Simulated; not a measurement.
# Sc3Rh3VPt3, a composed functional: a self-consistent calculation at fixed positions

Program: an electronic-structure code (development build), plane waves with its own PAW datasets. The cell is a stack of two films. It was generated, and needn't be a real material.

## Input

Lengths are in Å, energies in eV and positions fractional. Keys for the starting density, mixing and convergence are left out.

```yaml
crystal:
  lattice:
    - [3.549481, -0.011076, -0.01319]
    - [-0.011076, 3.476248, -0.010255]
    - [-0.048975, -0.038078, 12.823703]
  atoms:
    - { symbol: Sc, position: [0.170389, 0.337977, 0.04565] }
    - { symbol: Sc, position: [0.168495, 0.34203, 0.250458] }
    - { symbol: Sc, position: [0.196485, 0.347926, 0.454529] }
    - { symbol: Rh, position: [0.694008, 0.84036, 0.160836] }
    - { symbol: Rh, position: [0.656, 0.868778, 0.351879] }
    - { symbol: Rh, position: [0.680877, 0.865594, 0.550406] }
    - { symbol: V, position: [0.726889, 0.180197, 0.895373] }
    - { symbol: Pt, position: [0.721062, 0.655797, 0.708591] }
    - { symbol: Pt, position: [0.226756, 0.149431, 0.715775] }
    - { symbol: Pt, position: [0.213981, 0.645167, 0.883286] }
kpoints:
  mp_grid: { grid: [5, 5, 2], shift: [0.5, 0.0, 0.5] }
magnetization:
  spin_polarized: false
scf:
  occupations: { method: fermi_dirac }
  lower_state_search: "off"
hamiltonian:
  pseudopotentials: { kind: paw }
  xc: { exchange: rpw86, correlation: lda }
basis:
  ecutwfc: 420
```

## Result

- Free energy: -67059.1060 eV per cell, -6705.9106 eV per atom (its zero depends on the PAW datasets)
- Energy extrapolated to zero smearing: -67058.9322 eV per cell
- Valence electrons: 151
- k-points at the start of the run: 25
- Spin: not polarised

Electrons near each atom are the smooth valence density's integral over a sphere (radii in Å: Sc 1.40, Rh 1.40, V 1.40, Pt 1.40). The spheres may overlap, only waves up to 11 Å⁻¹ are summed, and the values aren't ionic charges.

| Atom | Electrons |
|---|---|
| Sc 1 | 10.06 |
| Sc 2 | 9.95 |
| Sc 3 | 9.82 |
| Rh 4 | 16.49 |
| Rh 5 | 16.59 |
| Rh 6 | 16.76 |
| V 7 | 12.60 |
| Pt 8 | 17.74 |
| Pt 9 | 17.45 |
| Pt 10 | 17.48 |

Long-wave Fourier components of the smooth valence density, as its integral over the cell times exp(-iG·r), in electrons:

| h k l | d, Å | Re | Im |
|---|---|---|---|
| 0 0 1 | 12.823 | -2.09 | 14.6 |
| 0 0 2 | 6.412 | -16.0 | 4.39 |
| 0 0 3 | 4.274 | -2.50 | 0.38 |
| 1 0 0 | 3.549 | -5.67 | 10.1 |
| 0 1 0 | 3.476 | 7.66 | 11.6 |
| 1 0 -1 | 3.427 | 1.91 | -14.7 |
| 1 0 1 | 3.414 | 15.6 | -9.06 |
| 0 1 -1 | 3.360 | -12.8 | -2.96 |
| 0 1 1 | 3.350 | -8.64 | -13.9 |
| 0 0 4 | 3.206 | -6.27 | 17.2 |
| 1 0 -2 | 3.115 | -9.14 | -3.26 |
| 1 0 2 | 3.095 | 11.4 | -0.50 |
| 0 1 -2 | 3.064 | -6.68 | 1.33 |
| 0 1 2 | 3.048 | 3.18 | -9.80 |

This state isn't known to be the ground state.
